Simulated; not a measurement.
# Mg2W2O8, PBE: a self-consistent calculation at fixed positions

Program: an electronic-structure code (development build), plane waves with its own PAW datasets. The cell is disordered. It was generated, and needn't be a real material.

## Input

Lengths are in Å, energies in eV and positions fractional. Keys for the starting density, mixing and convergence are left out.

```yaml
crystal:
  lattice:
    - [6.10523, -1.313383, -0.139801]
    - [0.535558, 4.474464, -1.348429]
    - [0.735895, 0.25597, 5.214612]
  atoms:
    - { symbol: Mg, position: [0.291218, 0.384374, 0.758182] }
    - { symbol: Mg, position: [0.075841, 0.18322, 0.346389] }
    - { symbol: W, position: [0.712208, 0.232983, 0.737334] }
    - { symbol: W, position: [0.753059, 0.63315, 0.333443] }
    - { symbol: O, position: [0.833591, 0.739628, 0.847366] }
    - { symbol: O, position: [0.408351, 0.859715, 0.352314] }
    - { symbol: O, position: [0.053208, 0.657119, 0.012281] }
    - { symbol: O, position: [0.863806, 0.078402, 0.049306] }
    - { symbol: O, position: [0.041865, 0.862012, 0.626193] }
    - { symbol: O, position: [0.167572, 0.983759, 0.923908] }
    - { symbol: O, position: [0.633832, 0.107929, 0.28208] }
    - { symbol: O, position: [0.537746, 0.790412, 0.007957] }
kpoints:
  mp_grid: { grid: [3, 4, 4], shift: [0.0, 0.5, 0.5] }
magnetization:
  spin_polarized: false
scf:
  occupations: { method: fermi_dirac }
  lower_state_search: "off"
hamiltonian:
  pseudopotentials: { kind: paw }
  xc: pbe
basis:
  ecutwfc: 420
```

## Result

- Free energy: -29125.4692 eV per cell, -2427.1224 eV per atom (its zero depends on the PAW datasets)
- Energy extrapolated to zero smearing: -29125.3048 eV per cell
- Valence electrons: 96
- k-points at the start of the run: 24
- Spin: not polarised

Electrons near each atom are the smooth valence density's integral over a sphere (radii in Å: Mg 1.40, W 1.40, O 0.95). The spheres may overlap, only waves up to 11 Å⁻¹ are summed, and the values aren't ionic charges.

| Atom | Electrons |
|---|---|
| Mg 1 | 8.90 |
| Mg 2 | 9.04 |
| W 3 | 11.95 |
| W 4 | 11.83 |
| O 5 | 5.41 |
| O 6 | 5.35 |
| O 7 | 5.45 |
| O 8 | 5.54 |
| O 9 | 5.41 |
| O 10 | 5.44 |
| O 11 | 5.42 |
| O 12 | 5.35 |

Long-wave Fourier components of the smooth valence density, as its integral over the cell times exp(-iG·r), in electrons:

| h k l | d, Å | Re | Im |
|---|---|---|---|
| 1 0 0 | 6.201 | 9.10 | 13.6 |
| 0 0 1 | 5.122 | 4.86 | 1.83 |
| 0 1 0 | 4.579 | 10.1 | 1.81 |
| 1 0 1 | 4.132 | 7.94 | 1.38 |
| 0 1 -1 | 3.849 | -4.47 | 12.0 |
| 1 -1 0 | 3.796 | 5.59 | -0.99 |
| 1 0 -1 | 3.788 | -3.27 | -2.12 |
| 1 1 0 | 3.580 | 0.70 | -0.84 |
| 1 -1 1 | 3.458 | 4.23 | 5.01 |
| 1 1 -1 | 3.110 | 20.0 | -2.63 |
| 2 0 0 | 3.100 | -8.54 | -8.20 |
| 0 1 1 | 3.099 | 7.57 | 0.74 |
| 1 1 1 | 2.785 | -17.2 | 13.6 |
| 2 0 1 | 2.763 | -3.46 | -8.79 |

This state isn't known to be the ground state.
